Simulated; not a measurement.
# Lu6Sb2Fe, r2SCAN: a self-consistent calculation at fixed positions

Program: an electronic-structure code (development build), plane waves with its own PAW datasets. The cell is strained, with displaced atoms. It was generated, and needn't be a real material.

## Input

Lengths are in Å, energies in eV and positions fractional. Keys for the starting density, mixing and convergence are left out.

```yaml
crystal:
  lattice:
    - [7.789926, -0.040683, -0.029036]
    - [-3.930196, 6.721767, -0.051442]
    - [-0.014957, -0.039232, 4.131121]
  atoms:
    - { symbol: Lu, position: [0.606665, 0.001845, 0.532273] }
    - { symbol: Lu, position: [0.413642, 0.406463, 0.485119] }
    - { symbol: Lu, position: [0.004604, 0.619666, 0.459113] }
    - { symbol: Sb, position: [0.328653, 0.658244, 0.991451] }
    - { symbol: Sb, position: [0.669172, 0.347718, 0.996145] }
    - { symbol: Lu, position: [0.216628, 0.003404, 0.987897] }
    - { symbol: Lu, position: [0.740968, 0.749868, 0.000344] }
    - { symbol: Lu, position: [0.980998, 0.22019, 0.00565] }
    - { symbol: Fe, position: [0.984808, 0.989007, 0.517601] }
kpoints:
  mp_grid: { grid: [3, 3, 4], shift: [0.0, 0.5, 0.5] }
magnetization:
  spin_polarized: false
scf:
  occupations: { method: gaussian, width: 0.0565 }
  lower_state_search: "off"
hamiltonian:
  pseudopotentials: { kind: paw }
  xc: r2scan
basis:
  ecutwfc: 500
```

## Result

- Free energy: -105950.6851 eV per cell, -11772.2983 eV per atom (its zero depends on the PAW datasets)
- Energy extrapolated to zero smearing: -105950.6798 eV per cell
- Valence electrons: 196
- k-points at the start of the run: 18
- Spin: not polarised

Electrons near each atom are the smooth valence density's integral over a sphere (radii in Å: Lu 1.40, Sb 1.40, Fe 1.40). The spheres may overlap, only waves up to 11 Å⁻¹ are summed, and the values aren't ionic charges.

| Atom | Electrons |
|---|---|
| Lu 1 | 22.83 |
| Lu 2 | 22.85 |
| Lu 3 | 22.84 |
| Sb 4 | 13.37 |
| Sb 5 | 13.40 |
| Lu 6 | 23.02 |
| Lu 7 | 23.06 |
| Lu 8 | 23.01 |
| Fe 9 | 15.80 |

Long-wave Fourier components of the smooth valence density, as its integral over the cell times exp(-iG·r), in electrons:

| h k l | d, Å | Re | Im |
|---|---|---|---|
| 1 -1 0 | 6.766 | 20.1 | -0.23 |
| 1 0 0 | 6.704 | 13.7 | 6.27 |
| 0 1 0 | 6.700 | 14.3 | 3.90 |
| 0 0 1 | 4.130 | 10.1 | 0.22 |
| 2 -1 0 | 3.895 | -13.9 | -7.84 |
| 1 -2 0 | 3.893 | -8.03 | 9.59 |
| 1 1 0 | 3.857 | 3.56 | 6.56 |
| 0 1 -1 | 3.547 | 7.37 | -13.5 |
| 1 0 -1 | 3.542 | 13.3 | 5.79 |
| 1 -1 1 | 3.530 | 8.23 | 2.72 |
| 1 -1 -1 | 3.520 | 15.8 | 2.46 |
| 1 0 1 | 3.491 | 9.72 | -5.30 |
| 0 1 1 | 3.486 | 10.1 | 8.40 |
| 2 -2 0 | 3.383 | 9.48 | -4.83 |

This state isn't known to be the ground state.
